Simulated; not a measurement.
# Cu2Br2, PBE with spin-orbit coupling: a self-consistent calculation at fixed positions

Program: an electronic-structure code (development build), plane waves with its own PAW datasets. The cell is strained, with displaced atoms. It was generated, and needn't be a real material.

## Input

Lengths are in Å, energies in eV and positions fractional. Keys for the starting density, mixing and convergence are left out.

```yaml
crystal:
  lattice:
    - [-3.055604, 0.031573, 2.906001]
    - [3.039217, 0.039235, 2.889613]
    - [0.007662, 5.918251, 0.070808]
  atoms:
    - { symbol: Cu, position: [0.031054, 0.087151, 0.982185], spin: 1, spin_axis: [0.00129, 0.99993, 0.01196] }
    - { symbol: Cu, position: [0.49024, 0.586846, 0.559123], spin: 1, spin_axis: [0.00129, 0.99993, 0.01196] }
    - { symbol: Br, position: [0.996892, 0.482102, 0.321382] }
    - { symbol: Br, position: [0.49686, 0.985158, 0.731245] }
kpoints:
  mp_grid: { grid: [4, 4, 3], shift: [0.0, 0.0, 0.5] }
magnetization:
  noncollinear: true
  spin_orbit: true
scf:
  occupations: { method: cold, width: 0.0104 }
hamiltonian:
  pseudopotentials: { kind: paw_fr }
  xc: pbe
basis:
  ecutwfc: 420
```

## Result

- Free energy: -18817.8152 eV per cell, -4704.4538 eV per atom (its zero depends on the PAW datasets)
- Energy extrapolated to zero smearing: -18817.8152 eV per cell
- Valence electrons: 52
- k-points at the start of the run: 48
- Spin: spinor wavefunctions, with every site's spin moment under 0.01 μB

Electrons near each atom are the smooth valence density's integral over a sphere (radii in Å: Cu 1.40, Br 1.40). The spheres may overlap, only waves up to 11 Å⁻¹ are summed, and the values aren't ionic charges.

| Atom | Electrons |
|---|---|
| Cu 1 | 18.09 |
| Cu 2 | 18.83 |
| Br 3 | 6.09 |
| Br 4 | 6.55 |

Long-wave Fourier components of the smooth valence density, as the integral over the cell of the density times exp(-iG·r), in electrons:

| h k l | d, Å | Re | Im |
|---|---|---|---|
| 0 0 1 | 5.917 | -2.00 | 8.78 |
| 1 0 0 | 4.211 | -0.23 | -4.20 |
| 0 1 0 | 4.188 | -0.02 | -0.07 |
| 1 0 1 | 3.457 | 29.0 | -12.8 |
| 0 1 1 | 3.450 | 23.7 | -11.9 |
| 1 0 -1 | 3.406 | 27.3 | 8.39 |
| 0 1 -1 | 3.388 | 28.9 | -18.4 |
| 1 -1 0 | 3.047 | 20.0 | 14.0 |
| 0 0 2 | 2.958 | 20.4 | -5.06 |
| 1 1 0 | 2.897 | 18.0 | -17.1 |
| 1 -1 -1 | 2.712 | 7.06 | -8.16 |
| 1 -1 1 | 2.706 | 0.20 | 2.64 |
| 1 1 1 | 2.627 | 3.29 | 2.24 |
| 1 1 -1 | 2.578 | -3.46 | -8.35 |

This state isn't known to be the ground state.
